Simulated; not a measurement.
# Fe2O2, PBE +U: a self-consistent calculation at fixed positions

Program: an electronic-structure code (development build), plane waves with its own PAW datasets. The cell is a known structure type with other elements put in, at an estimated volume. It was generated, and needn't be a real material.

## Input

Lengths are in Å, energies in eV and positions fractional. Keys for the starting density, mixing and convergence are left out.

```yaml
crystal:
  lattice:
    - [4.29029405, 2.14514702, 2.14514702]
    - [2.14514702, 4.29029405, 2.14514702]
    - [2.14514702, 2.14514702, 4.29029405]
  atoms:
    - { symbol: Fe, position: [0.0, 0.0, 0.0], spin: 4.0 }
    - { symbol: Fe, position: [0.5, 0.5, 0.5], spin: -4.0 }
    - { symbol: O, position: [0.25, 0.25, 0.25] }
    - { symbol: O, position: [0.75, 0.75, 0.75] }
kpoints:
  mp_grid: { grid: [7, 7, 7], shift: [0.0, 0.0, 0.0] }
magnetization:
  spin_polarized: true
scf:
  occupations: { method: fermi_dirac }
hamiltonian:
  pseudopotentials: { kind: paw }
  xc: pbe
  hubbard:
    projectors: all-electron-ortho-atomic
    sites: [{ species: Fe, l: d, u_eff: 4.57 }]
basis:
  ecutwfc: 420
```

## Result

- Free energy: -10091.8099 eV per cell, -2522.9525 eV per atom (its zero depends on the PAW datasets)
- Energy extrapolated to zero smearing: -10091.8099 eV per cell
- Valence electrons: 44
- k-points at the start of the run: 172 (the crystal's symmetry wasn't imposed)
- Spin: collinear
- Total spin moment of the cell: about 0.0 μB

Electrons near each atom are the smooth valence density's integral over a sphere (radii in Å: Fe 1.40, O 0.95). The spheres may overlap, only waves up to 11 Å⁻¹ are summed, and the values aren't ionic charges. The spin moments are the program's own, from other spheres that don't overlap.

| Atom | Electrons | Spin moment, μB |
|---|---|---|
| Fe 1 | 15.51 | 3.42 |
| Fe 2 | 15.51 | -3.42 |
| O 3 | 5.75 | 0.00 |
| O 4 | 5.75 | 0.00 |

Long-wave Fourier components of the smooth valence density, as its integral over the cell times exp(-iG·r), in electrons:

| h k l | d, Å | Re | Im |
|---|---|---|---|
| 1 1 0 | 2.477 | 12.4 | 0.00 |
| 0 1 1 | 2.477 | 12.4 | 0.00 |
| 1 0 1 | 2.477 | 12.3 | 0.00 |
| 2 2 2 | 2.477 | 12.5 | 0.00 |
| 1 2 1 | 2.145 | 24.7 | 0.00 |
| 2 1 1 | 2.145 | 24.6 | 0.00 |
| 1 1 2 | 2.145 | 24.6 | 0.00 |
| 1 2 2 | 1.968 | -0.21 | 0.00 |
| 2 2 1 | 1.968 | 0.21 | 0.00 |
| 3 2 2 | 1.651 | 0.26 | 0.00 |
| 2 2 3 | 1.651 | -0.26 | 0.00 |
| 0 1 -1 | 1.517 | 15.7 | 0.00 |
| 1 0 -1 | 1.517 | 15.9 | 0.00 |
| 1 -1 0 | 1.517 | 15.7 | 0.00 |

This state isn't known to be the ground state.
